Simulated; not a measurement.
# CsGa, PBE: a self-consistent calculation at fixed positions

Program: an electronic-structure code (development build), plane waves with its own PAW datasets. The cell is a known structure type with other elements put in, at an estimated volume. It was generated, and needn't be a real material.

## Input

Lengths are in Å, energies in eV and positions fractional. Keys for the starting density, mixing and convergence are left out.

```yaml
crystal:
  lattice:
    - [3.84395, 0.0, 0.0]
    - [0.0, 3.84395, 0.0]
    - [0.0, 0.0, 3.84395]
  atoms:
    - { symbol: Cs, position: [0.5, 0.5, 0.5] }
    - { symbol: Ga, position: [0.0, 0.0, 0.0] }
kpoints:
  mp_grid: { grid: [5, 5, 5], shift: [0.0, 0.0, 0.0] }
magnetization:
  spin_polarized: false
scf:
  occupations: { method: fermi_dirac }
  lower_state_search: "off"
hamiltonian:
  pseudopotentials: { kind: paw }
  xc: pbe
basis:
  ecutwfc: 420
```

## Result

- Free energy: -9452.4789 eV per cell, -4726.2395 eV per atom (its zero depends on the PAW datasets)
- Energy extrapolated to zero smearing: -9452.4431 eV per cell
- Valence electrons: 22
- k-points at the start of the run: 10
- Spin: not polarised

Electrons near each atom are the smooth valence density's integral over a sphere (radii in Å: Cs 1.40, Ga 1.40). The spheres may overlap, only waves up to 11 Å⁻¹ are summed, and the values aren't ionic charges.

| Atom | Electrons |
|---|---|
| Cs 1 | 6.70 |
| Ga 2 | 11.84 |

Long-wave Fourier components of the smooth valence density, as its integral over the cell times exp(-iG·r), in electrons:

| h k l | d, Å | Re | Im |
|---|---|---|---|
| 0 0 1 | 3.844 | 5.80 | 0.00 |
| 0 1 0 | 3.844 | 5.80 | 0.00 |
| 1 0 0 | 3.844 | 5.80 | 0.00 |
| 0 1 1 | 2.718 | 10.9 | 0.00 |
| 0 1 -1 | 2.718 | 10.9 | 0.00 |
| 1 0 1 | 2.718 | 10.9 | 0.00 |
| 1 0 -1 | 2.718 | 10.9 | 0.00 |
| 1 1 0 | 2.718 | 10.9 | 0.00 |
| 1 -1 0 | 2.718 | 10.9 | 0.00 |
| 1 1 1 | 2.219 | 6.26 | 0.00 |
| 1 1 -1 | 2.219 | 6.26 | 0.00 |
| 1 -1 1 | 2.219 | 6.26 | 0.00 |
| 1 -1 -1 | 2.219 | 6.26 | 0.00 |
| 0 0 2 | 1.922 | 7.14 | 0.00 |

This state isn't known to be the ground state.
